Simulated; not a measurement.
# Sn4Pd4Gd4, PBE: a self-consistent calculation at fixed positions

Program: an electronic-structure code (development build), plane waves with its own PAW datasets. The cell is disordered. It was generated, and needn't be a real material.

## Input

Lengths are in Å, energies in eV and positions fractional. Keys for the starting density, mixing and convergence are left out.

```yaml
crystal:
  lattice:
    - [6.732356, 1.268251, -1.083573]
    - [0.132953, 7.094038, -1.065017]
    - [-2.239515, 0.048673, 6.53056]
  atoms:
    - { symbol: Sn, position: [0.158618, 0.957739, 0.530126] }
    - { symbol: Sn, position: [0.387104, 0.507439, 0.005126] }
    - { symbol: Sn, position: [0.414602, 0.10135, 0.946769] }
    - { symbol: Sn, position: [0.395776, 0.658574, 0.402884] }
    - { symbol: Pd, position: [0.770886, 0.584877, 0.791709] }
    - { symbol: Pd, position: [0.534062, 0.286273, 0.334605] }
    - { symbol: Pd, position: [0.929729, 0.240091, 0.674098] }
    - { symbol: Pd, position: [0.053487, 0.741003, 0.729534] }
    - { symbol: Gd, position: [0.083021, 0.059041, 0.096056] }
    - { symbol: Gd, position: [0.740373, 0.754387, 0.205072] }
    - { symbol: Gd, position: [0.212528, 0.377096, 0.526802] }
    - { symbol: Gd, position: [0.620971, 0.990739, 0.642707] }
kpoints:
  mp_grid: { grid: [3, 3, 3], shift: [0.0, 0.5, 0.5] }
magnetization:
  spin_polarized: false
scf:
  occupations: { method: fermi_dirac }
  lower_state_search: "off"
hamiltonian:
  pseudopotentials: { kind: paw }
  xc: pbe
basis:
  ecutwfc: 420
```

## Result

- Free energy: -89291.9855 eV per cell, -7440.9988 eV per atom (its zero depends on the PAW datasets)
- Energy extrapolated to zero smearing: -89290.2628 eV per cell
- Valence electrons: 200
- k-points at the start of the run: 14
- Spin: not polarised

Electrons near each atom are the smooth valence density's integral over a sphere (radii in Å: Sn 1.40, Pd 1.40, Gd 1.40). The spheres may overlap, only waves up to 11 Å⁻¹ are summed, and the values aren't ionic charges.

| Atom | Electrons |
|---|---|
| Sn 1 | 12.58 |
| Sn 2 | 12.41 |
| Sn 3 | 12.49 |
| Sn 4 | 12.48 |
| Pd 5 | 17.18 |
| Pd 6 | 17.39 |
| Pd 7 | 17.33 |
| Pd 8 | 17.37 |
| Gd 9 | 15.90 |
| Gd 10 | 15.85 |
| Gd 11 | 15.96 |
| Gd 12 | 16.00 |

Long-wave Fourier components of the smooth valence density, as its integral over the cell times exp(-iG·r), in electrons:

| h k l | d, Å | Re | Im |
|---|---|---|---|
| 0 1 0 | 6.989 | 4.78 | -0.82 |
| 0 0 1 | 6.120 | -19.6 | 22.1 |
| 1 0 0 | 6.054 | -1.59 | -7.09 |
| 1 0 -1 | 5.781 | 5.80 | -23.9 |
| 1 1 0 | 5.046 | -3.22 | 5.15 |
| 1 1 -1 | 5.006 | -10.7 | 4.30 |
| 0 1 -1 | 4.705 | 4.96 | 6.75 |
| 0 1 1 | 4.510 | -1.26 | 7.52 |
| 1 -1 0 | 4.217 | 24.9 | -9.24 |
| 1 -1 -1 | 4.053 | 15.5 | 11.4 |
| 1 0 1 | 3.579 | -10.5 | 33.5 |
| 0 2 0 | 3.495 | -6.16 | -16.4 |
| 1 0 -2 | 3.411 | -20.4 | -16.9 |
| 2 0 -1 | 3.376 | 6.03 | 19.8 |

This state isn't known to be the ground state.
